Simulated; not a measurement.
# Zr2Mo, a composed functional: a self-consistent calculation at fixed positions

Program: an electronic-structure code (development build), plane waves with its own PAW datasets. The cell is a known structure type with other elements put in, then strained and with its atoms displaced. It was generated, and needn't be a real material.

## Input

Lengths are in Å, energies in eV and positions fractional. Keys for the starting density, mixing and convergence are left out.

```yaml
crystal:
  lattice:
    - [0.050101, 0.073151, 4.304388]
    - [2.825532, -0.051657, 0.035177]
    - [1.310221, 4.219738, -2.057554]
  atoms:
    - { symbol: Zr, position: [0.330869, 0.615042, 0.685102] }
    - { symbol: Zr, position: [0.618469, 0.300831, 0.314878] }
    - { symbol: Mo, position: [0.98541, 0.988009, 0.97567] }
kpoints:
  mp_grid: { grid: [5, 7, 4], shift: [0.0, 0.5, 0.5] }
magnetization:
  spin_polarized: false
scf:
  occupations: { method: fermi_dirac }
  lower_state_search: "off"
hamiltonian:
  pseudopotentials: { kind: paw }
  xc: { exchange: b88, correlation: lyp }
basis:
  ecutwfc: 420
```

## Result

- Free energy: -13360.3402 eV per cell, -4453.4467 eV per atom (its zero depends on the PAW datasets)
- Energy extrapolated to zero smearing: -13360.2787 eV per cell
- Valence electrons: 38
- k-points at the start of the run: 70
- Spin: not polarised

Electrons near each atom are the smooth valence density's integral over a sphere (radii in Å: Zr 1.40, Mo 1.40). The spheres may overlap, only waves up to 11 Å⁻¹ are summed, and the values aren't ionic charges.

| Atom | Electrons |
|---|---|
| Zr 1 | 10.58 |
| Zr 2 | 10.55 |
| Mo 3 | 12.93 |

Long-wave Fourier components of the smooth valence density, as its integral over the cell times exp(-iG·r), in electrons:

| h k l | d, Å | Re | Im |
|---|---|---|---|
| 0 0 1 | 4.278 | 3.65 | 1.59 |
| 1 0 0 | 3.899 | 0.21 | -0.64 |
| 1 0 -1 | 3.789 | 2.43 | -1.74 |
| 0 1 0 | 2.711 | 1.35 | -1.00 |
| 0 1 1 | 2.652 | 1.19 | 0.06 |
| 1 0 1 | 2.417 | 14.3 | 2.80 |
| 1 1 0 | 2.388 | 13.7 | 4.54 |
| 1 0 -2 | 2.339 | 13.8 | 0.14 |
| 1 -1 -1 | 2.334 | 13.9 | -1.66 |
| 2 0 -1 | 2.151 | 11.7 | 2.41 |
| 0 0 2 | 2.139 | -0.39 | 1.46 |
| 1 1 -1 | 2.095 | 1.73 | -1.28 |
| 1 -1 0 | 2.093 | 2.50 | 0.31 |
| 1 1 1 | 2.075 | 2.39 | 0.57 |

This state isn't known to be the ground state.
